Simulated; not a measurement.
# KTmS2, PBE: a self-consistent calculation at fixed positions

Program: an electronic-structure code (development build), plane waves with its own PAW datasets. The cell is a known structure type with other elements put in, at an estimated volume. It was generated, and needn't be a real material.

## Input

Lengths are in Å, energies in eV and positions fractional. Keys for the starting density, mixing and convergence are left out.

```yaml
crystal:
  lattice:
    - [4.009869, 0.0, 0.0]
    - [-2.004935, 3.472649, 0.0]
    - [0.0, -2.315096, 7.358766]
  atoms:
    - { symbol: K, position: [0.0, 0.0, 0.0] }
    - { symbol: Tm, position: [0.5, 0.0, 0.5] }
    - { symbol: S, position: [0.23346, 0.46692, 0.70038] }
    - { symbol: S, position: [0.76654, 0.53308, 0.29962] }
kpoints:
  mp_grid: { grid: [5, 5, 3], shift: [0.0, 0.5, 0.5] }
magnetization:
  spin_polarized: false
scf:
  occupations: { method: fermi_dirac }
  lower_state_search: "off"
hamiltonian:
  pseudopotentials: { kind: paw }
  xc: pbe
basis:
  ecutwfc: 420
```

## Result

- Free energy: -16259.9085 eV per cell, -4064.9771 eV per atom (its zero depends on the PAW datasets)
- Energy extrapolated to zero smearing: -16259.6976 eV per cell
- Valence electrons: 44
- k-points at the start of the run: 24
- Spin: not polarised

Electrons near each atom are the smooth valence density's integral over a sphere (radii in Å: K 1.40, Tm 1.40, S 1.32). The spheres may overlap, only waves up to 11 Å⁻¹ are summed, and the values aren't ionic charges.

| Atom | Electrons |
|---|---|
| K 1 | 7.87 |
| Tm 2 | 20.79 |
| S 3 | 5.35 |
| S 4 | 5.35 |

Long-wave Fourier components of the smooth valence density, as its integral over the cell times exp(-iG·r), in electrons:

| h k l | d, Å | Re | Im |
|---|---|---|---|
| 0 0 1 | 7.359 | -16.5 | 0.00 |
| 0 0 2 | 3.679 | 17.4 | 0.00 |
| 0 1 -1 | 3.430 | -10.5 | 0.00 |
| 1 0 0 | 3.430 | -10.5 | 0.00 |
| 1 -1 0 | 3.430 | -10.5 | 0.00 |
| 0 1 0 | 3.313 | 15.9 | 0.00 |
| 1 0 -1 | 3.313 | 15.9 | 0.00 |
| 1 -1 1 | 3.313 | 15.9 | 0.00 |
| 0 1 -2 | 2.939 | 25.2 | 0.00 |
| 1 0 1 | 2.939 | 25.2 | 0.00 |
| 1 -1 -1 | 2.939 | 25.2 | 0.00 |
| 0 1 1 | 2.730 | -8.03 | 0.00 |
| 1 0 -2 | 2.730 | -8.03 | 0.00 |
| 1 -1 2 | 2.730 | -8.03 | 0.00 |

This state isn't known to be the ground state.
